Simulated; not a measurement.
# S6Br2Ag2Bi4, PBE: a self-consistent calculation at fixed positions

Program: an electronic-structure code (development build), plane waves with its own PAW datasets. The cell is a known structure type with other elements put in, then strained and with its atoms displaced. It was generated, and needn't be a real material.

## Input

Lengths are in Å, energies in eV and positions fractional. Keys for the starting density, mixing and convergence are left out.

```yaml
crystal:
  lattice:
    - [7.923351, 0.019783, 0.121802]
    - [0.010189, 4.035541, -0.054339]
    - [-2.543689, -0.149615, 10.540438]
  atoms:
    - { symbol: S, position: [0.034674, 0.235804, 0.146577] }
    - { symbol: S, position: [0.956534, 0.746421, 0.846175] }
    - { symbol: S, position: [0.200452, 0.235071, 0.666223] }
    - { symbol: S, position: [0.784073, 0.738268, 0.330558] }
    - { symbol: Br, position: [0.601219, 0.247305, 0.898484] }
    - { symbol: Br, position: [0.394881, 0.744786, 0.100245] }
    - { symbol: Ag, position: [0.050885, 0.258937, 0.406447] }
    - { symbol: Ag, position: [0.957646, 0.769121, 0.590405] }
    - { symbol: S, position: [0.693616, 0.264145, 0.587075] }
    - { symbol: S, position: [0.304829, 0.755991, 0.417596] }
    - { symbol: Bi, position: [0.547153, 0.241658, 0.345601] }
    - { symbol: Bi, position: [0.471782, 0.782787, 0.660731] }
    - { symbol: Bi, position: [0.178167, 0.27114, 0.929524] }
    - { symbol: Bi, position: [0.793511, 0.760413, 0.059469] }
kpoints:
  mp_grid: { grid: [3, 5, 2], shift: [0.0, 0.0, 0.5] }
magnetization:
  spin_polarized: false
scf:
  occupations: { method: fermi_dirac }
  lower_state_search: "off"
hamiltonian:
  pseudopotentials: { kind: paw }
  xc: pbe
basis:
  ecutwfc: 420
```

## Result

- Free energy: -75750.4613 eV per cell, -5410.7472 eV per atom (its zero depends on the PAW datasets)
- Energy extrapolated to zero smearing: -75750.4599 eV per cell
- Valence electrons: 148
- k-points at the start of the run: 15
- Spin: not polarised

Electrons near each atom are the smooth valence density's integral over a sphere (radii in Å: S 1.32, Br 1.40, Ag 1.40, Bi 1.40). The spheres may overlap, only waves up to 11 Å⁻¹ are summed, and the values aren't ionic charges.

| Atom | Electrons |
|---|---|
| S 1 | 5.21 |
| S 2 | 5.26 |
| S 3 | 5.22 |
| S 4 | 5.23 |
| Br 5 | 6.13 |
| Br 6 | 6.09 |
| Ag 7 | 17.87 |
| Ag 8 | 17.89 |
| S 9 | 5.23 |
| S 10 | 5.20 |
| Bi 11 | 12.63 |
| Bi 12 | 12.61 |
| Bi 13 | 12.65 |
| Bi 14 | 12.62 |

Long-wave Fourier components of the smooth valence density, as its integral over the cell times exp(-iG·r), in electrons:

| h k l | d, Å | Re | Im |
|---|---|---|---|
| 0 0 1 | 10.575 | -18.5 | 1.15 |
| 1 0 0 | 7.731 | 17.2 | 1.67 |
| 1 0 -1 | 7.018 | -12.3 | 0.20 |
| 1 0 1 | 5.676 | -0.21 | 1.66 |
| 0 0 2 | 5.288 | 19.9 | 1.37 |
| 1 0 -2 | 4.894 | 7.79 | -0.74 |
| 0 1 0 | 4.034 | 2.93 | -0.16 |
| 1 0 2 | 3.977 | 27.6 | 1.34 |
| 2 0 -1 | 3.918 | -26.1 | -1.46 |
| 2 0 0 | 3.865 | 24.0 | -6.18 |
| 0 1 -1 | 3.804 | 12.7 | -1.43 |
| 0 1 1 | 3.736 | -17.6 | 2.48 |
| 1 -1 0 | 3.579 | 16.8 | 2.93 |
| 1 1 0 | 3.575 | -19.6 | -0.47 |

This state isn't known to be the ground state.
